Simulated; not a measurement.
# Se2Ru3, a composed functional: a self-consistent calculation at fixed positions

Program: an electronic-structure code (development build), plane waves with its own PAW datasets. The cell is a known structure type with other elements put in, at an estimated volume. It was generated, and needn't be a real material.

## Input

Lengths are in Å, energies in eV and positions fractional. Keys for the starting density, mixing and convergence are left out.

```yaml
crystal:
  lattice:
    - [4.366078, 0.0, 0.0]
    - [-0.04953, 4.3658, 0.0]
    - [-0.04953, -0.050097, 4.365512]
  atoms:
    - { symbol: Se, position: [0.25, 0.25, 0.25], spin: 0.0 }
    - { symbol: Se, position: [0.75, 0.75, 0.75], spin: 0.0 }
    - { symbol: Ru, position: [0.5, 0.25, 0.75], spin: 2.0 }
    - { symbol: Ru, position: [0.75, 0.5, 0.25], spin: 2.0 }
    - { symbol: Ru, position: [0.25, 0.75, 0.5], spin: 2.0 }
kpoints:
  mp_grid: { grid: [3, 3, 3], shift: [0, 0, 0] }
magnetization:
  spin_polarized: true
scf:
  occupations: { method: fermi_dirac }
hamiltonian:
  pseudopotentials: { kind: paw }
  xc:
    exchange: pbe
    correlation: pbe
    exx: { coeff: 0.104, omega: 0.321 }
basis:
  ecutwfc: 420
```

## Result

The hybrid ran on the mesh above. Its free energy and density were then corrected to a 4×4×4 mesh, by adding the change that a PBE run showed between the two meshes.

- Free energy: -28575.6641 eV per cell, -5715.1328 eV per atom (its zero depends on the PAW datasets)
- Valence electrons: 80
- k-points at the start of the run: 6
- Spin: collinear, with every site's spin moment under 0.01 μB

Electrons near each atom are the smooth valence density's integral over a sphere (radii in Å: Se 1.40, Ru 1.40). The spheres may overlap, only waves up to 11 Å⁻¹ are summed, and the values aren't ionic charges.

| Atom | Electrons |
|---|---|
| Se 1 | 15.63 |
| Se 2 | 15.63 |
| Ru 3 | 15.48 |
| Ru 4 | 15.48 |
| Ru 5 | 15.48 |

Long-wave Fourier components of the smooth valence density, as its integral over the cell times exp(-iG·r), in electrons:

| h k l | d, Å | Re | Im |
|---|---|---|---|
| 0 0 1 | 4.365 | -12.4 | 0.00 |
| 0 1 0 | 4.365 | -12.4 | 0.00 |
| 1 0 0 | 4.365 | -12.4 | 0.00 |
| 0 1 -1 | 3.105 | 12.1 | -19.8 |
| 1 0 -1 | 3.105 | 12.1 | 19.8 |
| 1 -1 0 | 3.105 | 12.1 | -19.8 |
| 0 1 1 | 3.069 | -12.0 | 0.00 |
| 1 1 0 | 3.069 | -12.0 | 0.00 |
| 1 0 1 | 3.069 | -12.0 | 0.00 |
| 1 1 -1 | 2.530 | 8.04 | 0.00 |
| 1 -1 1 | 2.530 | 8.04 | 0.00 |
| 1 -1 -1 | 2.530 | 8.04 | 0.00 |
| 1 1 1 | 2.492 | -23.8 | 0.00 |
| 0 0 2 | 2.183 | -23.6 | 0.00 |

This state isn't known to be the ground state.
